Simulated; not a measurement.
# Pb2CoTeO6S, PBE: a self-consistent calculation at fixed positions

Program: an electronic-structure code (development build), plane waves with its own PAW datasets. The cell is a crystal's, with a point defect. It was generated, and needn't be a real material.

## Input

Lengths are in Å, energies in eV and positions fractional. Keys for the starting density, mixing and convergence are left out.

```yaml
crystal:
  lattice:
    - [-2.982133, 2.781956, 4.410786]
    - [2.925109, -2.886615, 4.44448]
    - [3.046597, 2.95108, -4.484814]
  atoms:
    - { symbol: Pb, position: [0.24081, 0.74235, 0.48432] }
    - { symbol: Pb, position: [0.742494, 0.253826, 0.505703] }
    - { symbol: Co, position: [0.999397, 0.00549, 0.009014] }
    - { symbol: Te, position: [0.502688, 0.495558, 0.004322] }
    - { symbol: O, position: [0.257845, 0.258785, 0.515975] }
    - { symbol: O, position: [0.261429, 0.739193, 0.001604] }
    - { symbol: O, position: [0.736685, 0.728523, 0.472445] }
    - { symbol: O, position: [0.738865, 0.262479, 0.008338] }
    - { symbol: O, position: [0.25986, 0.245115, 0.001558] }
    - { symbol: O, position: [0.723409, 0.736434, 0.983027] }
    - { symbol: S, position: [0.023143, 0.651785, 0.662506] }
kpoints:
  mp_grid: { grid: [4, 4, 4], shift: [0.5, 0.0, 0.0] }
magnetization:
  spin_polarized: false
scf:
  occupations: { method: fermi_dirac }
  lower_state_search: "off"
hamiltonian:
  pseudopotentials: { kind: paw }
  xc: pbe
basis:
  ecutwfc: 420
```

## Result

- Free energy: -40213.6401 eV per cell, -3655.7855 eV per atom (its zero depends on the PAW datasets)
- Energy extrapolated to zero smearing: -40213.5609 eV per cell
- Valence electrons: 103
- k-points at the start of the run: 32
- Spin: not polarised

Electrons near each atom are the smooth valence density's integral over a sphere (radii in Å: Pb 1.40, Co 1.39, Te 1.40, O 0.95, S 1.32). The spheres may overlap, only waves up to 11 Å⁻¹ are summed, and the values aren't ionic charges.

| Atom | Electrons |
|---|---|
| Pb 1 | 11.94 |
| Pb 2 | 11.89 |
| Co 3 | 16.55 |
| Te 4 | 14.74 |
| O 5 | 5.60 |
| O 6 | 6.00 |
| O 7 | 5.87 |
| O 8 | 5.68 |
| O 9 | 5.53 |
| O 10 | 5.53 |
| S 11 | 7.39 |

Long-wave Fourier components of the smooth valence density, as its integral over the cell times exp(-iG·r), in electrons:

| h k l | d, Å | Re | Im |
|---|---|---|---|
| 1 0 -1 | 4.979 | -1.39 | -2.33 |
| 0 1 0 | 4.921 | -2.88 | 2.36 |
| 0 1 -1 | 4.865 | 5.36 | -0.08 |
| 1 0 0 | 4.758 | 4.03 | -0.41 |
| 1 1 -1 | 4.426 | 20.7 | -0.31 |
| 0 0 1 | 4.180 | 14.8 | 1.33 |
| 1 -1 0 | 4.090 | 14.2 | -3.77 |
| 1 1 -2 | 3.081 | 26.4 | 0.02 |
| 0 2 -1 | 3.017 | 26.1 | 2.10 |
| 1 1 0 | 2.999 | 26.6 | 1.42 |
| 2 0 -1 | 2.991 | 25.8 | -0.68 |
| 1 -1 -1 | 2.985 | 27.2 | 3.17 |
| 1 -1 1 | 2.865 | 29.1 | 0.14 |
| 2 1 -2 | 2.659 | 0.73 | -0.74 |

This state isn't known to be the ground state.
